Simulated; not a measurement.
# Bi2Cd2I2Se4, PBE: a self-consistent calculation at fixed positions

Program: an electronic-structure code (development build), plane waves with its own PAW datasets. The cell is strained, with displaced atoms. It was generated, and needn't be a real material.

## Input

Lengths are in Å, energies in eV and positions fractional. Keys for the starting density, mixing and convergence are left out.

```yaml
crystal:
  lattice:
    - [-0.165629, 4.165005, 0.005896]
    - [6.973512, -2.352342, 0.023819]
    - [0.118008, -0.02052, -10.396942]
  atoms:
    - { symbol: Bi, position: [0.296296, 0.580548, 0.319626] }
    - { symbol: Bi, position: [0.737795, 0.42905, 0.687051] }
    - { symbol: Cd, position: [0.001944, 0.012079, 0.496463] }
    - { symbol: Cd, position: [0.012228, 0.013479, 0.993677] }
    - { symbol: I, position: [0.357975, 0.72241, 0.919483] }
    - { symbol: I, position: [0.602222, 0.247166, 0.07413] }
    - { symbol: Se, position: [0.891727, 0.823661, 0.266456] }
    - { symbol: Se, position: [0.073755, 0.163762, 0.735065] }
    - { symbol: Se, position: [0.377317, 0.72946, 0.559144] }
    - { symbol: Se, position: [0.629151, 0.297043, 0.441452] }
kpoints:
  mp_grid: { grid: [5, 3, 2], shift: [0.5, 0.0, 0.5] }
magnetization:
  spin_polarized: false
scf:
  occupations: { method: fermi_dirac }
  lower_state_search: "off"
hamiltonian:
  pseudopotentials: { kind: paw }
  xc: pbe
basis:
  ecutwfc: 420
```

## Result

- Free energy: -78208.1489 eV per cell, -7820.8149 eV per atom (its zero depends on the PAW datasets)
- Energy extrapolated to zero smearing: -78208.1488 eV per cell
- Valence electrons: 168
- k-points at the start of the run: 15
- Spin: not polarised

Electrons near each atom are the smooth valence density's integral over a sphere (radii in Å: Bi 1.40, Cd 1.40, I 1.40, Se 1.40). The spheres may overlap, only waves up to 11 Å⁻¹ are summed, and the values aren't ionic charges.

| Atom | Electrons |
|---|---|
| Bi 1 | 12.76 |
| Bi 2 | 12.65 |
| Cd 3 | 18.64 |
| Cd 4 | 18.69 |
| I 5 | 15.09 |
| I 6 | 15.16 |
| Se 7 | 15.07 |
| Se 8 | 15.00 |
| Se 9 | 14.98 |
| Se 10 | 15.00 |

Long-wave Fourier components of the smooth valence density, as its integral over the cell times exp(-iG·r), in electrons:

| h k l | d, Å | Re | Im |
|---|---|---|---|
| 0 0 1 | 10.397 | -14.5 | 1.22 |
| 0 1 0 | 6.874 | 19.1 | -1.33 |
| 0 1 1 | 5.754 | 22.5 | -1.39 |
| 0 1 -1 | 5.715 | -0.57 | -1.99 |
| 0 0 2 | 5.199 | 27.8 | 3.63 |
| 0 1 2 | 4.161 | 11.6 | -5.59 |
| 0 1 -2 | 4.132 | 41.6 | -1.87 |
| 1 -1 0 | 4.067 | 18.2 | 1.78 |
| 1 0 0 | 3.894 | 13.2 | -0.56 |
| 1 -1 -1 | 3.795 | 10.2 | 1.66 |
| 1 -1 1 | 3.781 | -11.9 | -4.12 |
| 1 0 -1 | 3.647 | -9.82 | -7.03 |
| 1 0 1 | 3.645 | 10.6 | 0.83 |
| 0 0 3 | 3.466 | 15.8 | -0.18 |

This state isn't known to be the ground state.
